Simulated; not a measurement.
# Os3Tb3Ga9, PBE: a self-consistent calculation at fixed positions

Program: an electronic-structure code (development build), plane waves with its own PAW datasets. The cell is strained, with displaced atoms. It was generated, and needn't be a real material.

## Input

Lengths are in Å, energies in eV and positions fractional. Keys for the starting density, mixing and convergence are left out.

```yaml
crystal:
  lattice:
    - [6.748365, -0.019803, -0.001564]
    - [-0.019803, 6.470418, 0.016859]
    - [-0.001564, 0.016859, 6.495747]
  atoms:
    - { symbol: Os, position: [0.004448, 0.502805, 0.49967] }
    - { symbol: Os, position: [0.50343, 0.981045, 0.499942] }
    - { symbol: Os, position: [0.493236, 0.501782, 0.998679] }
    - { symbol: Tb, position: [0.505192, 0.999608, 0.997271] }
    - { symbol: Tb, position: [0.009265, 0.500333, 0.002854] }
    - { symbol: Tb, position: [0.996843, 0.997807, 0.501154] }
    - { symbol: Ga, position: [0.999591, 0.988229, 0.997863] }
    - { symbol: Ga, position: [0.289591, 0.291862, 0.296818] }
    - { symbol: Ga, position: [0.708113, 0.299072, 0.290285] }
    - { symbol: Ga, position: [0.714886, 0.717476, 0.304497] }
    - { symbol: Ga, position: [0.291821, 0.702873, 0.291276] }
    - { symbol: Ga, position: [0.29831, 0.701428, 0.700662] }
    - { symbol: Ga, position: [0.707138, 0.703467, 0.710219] }
    - { symbol: Ga, position: [0.720344, 0.284357, 0.709398] }
    - { symbol: Ga, position: [0.289038, 0.291388, 0.71248] }
kpoints:
  mp_grid: { grid: [3, 3, 3], shift: [0.0, 0.0, 0.5] }
magnetization:
  spin_polarized: false
scf:
  occupations: { method: fermi_dirac }
  lower_state_search: "off"
hamiltonian:
  pseudopotentials: { kind: paw }
  xc: pbe
basis:
  ecutwfc: 420
```

## Result

- Free energy: -98023.3484 eV per cell, -6534.8899 eV per atom (its zero depends on the PAW datasets)
- Energy extrapolated to zero smearing: -98022.1365 eV per cell
- Valence electrons: 222
- k-points at the start of the run: 14
- Spin: not polarised

Electrons near each atom are the smooth valence density's integral over a sphere (radii in Å: Os 1.40, Tb 1.40, Ga 1.40). The spheres may overlap, only waves up to 11 Å⁻¹ are summed, and the values aren't ionic charges.

| Atom | Electrons |
|---|---|
| Os 1 | 14.75 |
| Os 2 | 14.75 |
| Os 3 | 14.73 |
| Tb 4 | 16.86 |
| Tb 5 | 16.93 |
| Tb 6 | 16.93 |
| Ga 7 | 11.77 |
| Ga 8 | 12.14 |
| Ga 9 | 12.10 |
| Ga 10 | 12.20 |
| Ga 11 | 12.22 |
| Ga 12 | 12.24 |
| Ga 13 | 12.21 |
| Ga 14 | 12.11 |
| Ga 15 | 12.15 |

Long-wave Fourier components of the smooth valence density, as its integral over the cell times exp(-iG·r), in electrons:

| h k l | d, Å | Re | Im |
|---|---|---|---|
| 1 0 0 | 6.748 | -9.00 | -0.42 |
| 0 0 1 | 6.496 | -11.2 | 0.68 |
| 0 1 0 | 6.470 | -10.7 | 3.10 |
| 1 -1 0 | 4.684 | -10.4 | 5.40 |
| 1 0 -1 | 4.681 | -10.4 | -0.68 |
| 1 0 1 | 4.679 | -11.4 | -1.77 |
| 1 1 0 | 4.656 | -11.3 | 2.33 |
| 0 1 1 | 4.596 | -9.83 | -1.50 |
| 0 1 -1 | 4.572 | -10.8 | -2.75 |
| 1 -1 -1 | 3.807 | 2.18 | -1.92 |
| 1 -1 1 | 3.792 | -0.66 | -1.10 |
| 1 1 1 | 3.791 | 3.31 | 3.20 |
| 1 1 -1 | 3.778 | 0.45 | 2.30 |
| 2 0 0 | 3.374 | 10.3 | 0.18 |

This state isn't known to be the ground state.
